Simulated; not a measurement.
# TlLa3, a composed functional: a self-consistent calculation at fixed positions

Program: an electronic-structure code (development build), plane waves with its own PAW datasets. The cell is a known structure type with other elements put in, at an estimated volume. It was generated, and needn't be a real material.

## Input

Lengths are in Å, energies in eV and positions fractional. Keys for the starting density, mixing and convergence are left out.

```yaml
crystal:
  lattice:
    - [5.076971, 0.0, 0.0]
    - [0.0, 5.076971, 0.0]
    - [0.0, 0.0, 5.076971]
  atoms:
    - { symbol: Tl, position: [0.0, 0.0, 0.0] }
    - { symbol: La, position: [0.0, 0.5, 0.5] }
    - { symbol: La, position: [0.5, 0.0, 0.5] }
    - { symbol: La, position: [0.5, 0.5, 0.0] }
kpoints:
  mp_grid: { grid: [4, 4, 4], shift: [0.5, 0.5, 0.5] }
magnetization:
  spin_polarized: false
scf:
  occupations: { method: gaussian, width: 0.0287 }
  lower_state_search: "off"
hamiltonian:
  pseudopotentials: { kind: paw }
  xc: { exchange: r2scan, correlation: pbesol }
basis:
  ecutwfc: 500
```

## Result

- Free energy: -30298.5754 eV per cell, -7574.6439 eV per atom (its zero depends on the PAW datasets)
- Energy extrapolated to zero smearing: -30298.5726 eV per cell
- Valence electrons: 46
- k-points at the start of the run: 4
- Spin: not polarised

Electrons near each atom are the smooth valence density's integral over a sphere (radii in Å: Tl 1.40, La 1.40). The spheres may overlap, only waves up to 11 Å⁻¹ are summed, and the values aren't ionic charges.

| Atom | Electrons |
|---|---|
| Tl 1 | 11.40 |
| La 2 | 8.28 |
| La 3 | 8.28 |
| La 4 | 8.28 |

Long-wave Fourier components of the smooth valence density, as its integral over the cell times exp(-iG·r), in electrons:

| h k l | d, Å | Re | Im |
|---|---|---|---|
| 0 0 1 | 5.077 | 2.92 | 0.00 |
| 0 1 0 | 5.077 | 2.92 | 0.00 |
| 1 0 0 | 5.077 | 2.92 | 0.00 |
| 0 1 1 | 3.590 | 3.21 | 0.00 |
| 0 1 -1 | 3.590 | 3.21 | 0.00 |
| 1 0 1 | 3.590 | 3.21 | 0.00 |
| 1 0 -1 | 3.590 | 3.21 | 0.00 |
| 1 1 0 | 3.590 | 3.21 | 0.00 |
| 1 -1 0 | 3.590 | 3.21 | 0.00 |
| 1 1 1 | 2.931 | 18.0 | 0.00 |
| 1 1 -1 | 2.931 | 18.0 | 0.00 |
| 1 -1 1 | 2.931 | 18.0 | 0.00 |
| 1 -1 -1 | 2.931 | 18.0 | 0.00 |
| 0 0 2 | 2.538 | 14.1 | 0.00 |

This state isn't known to be the ground state.
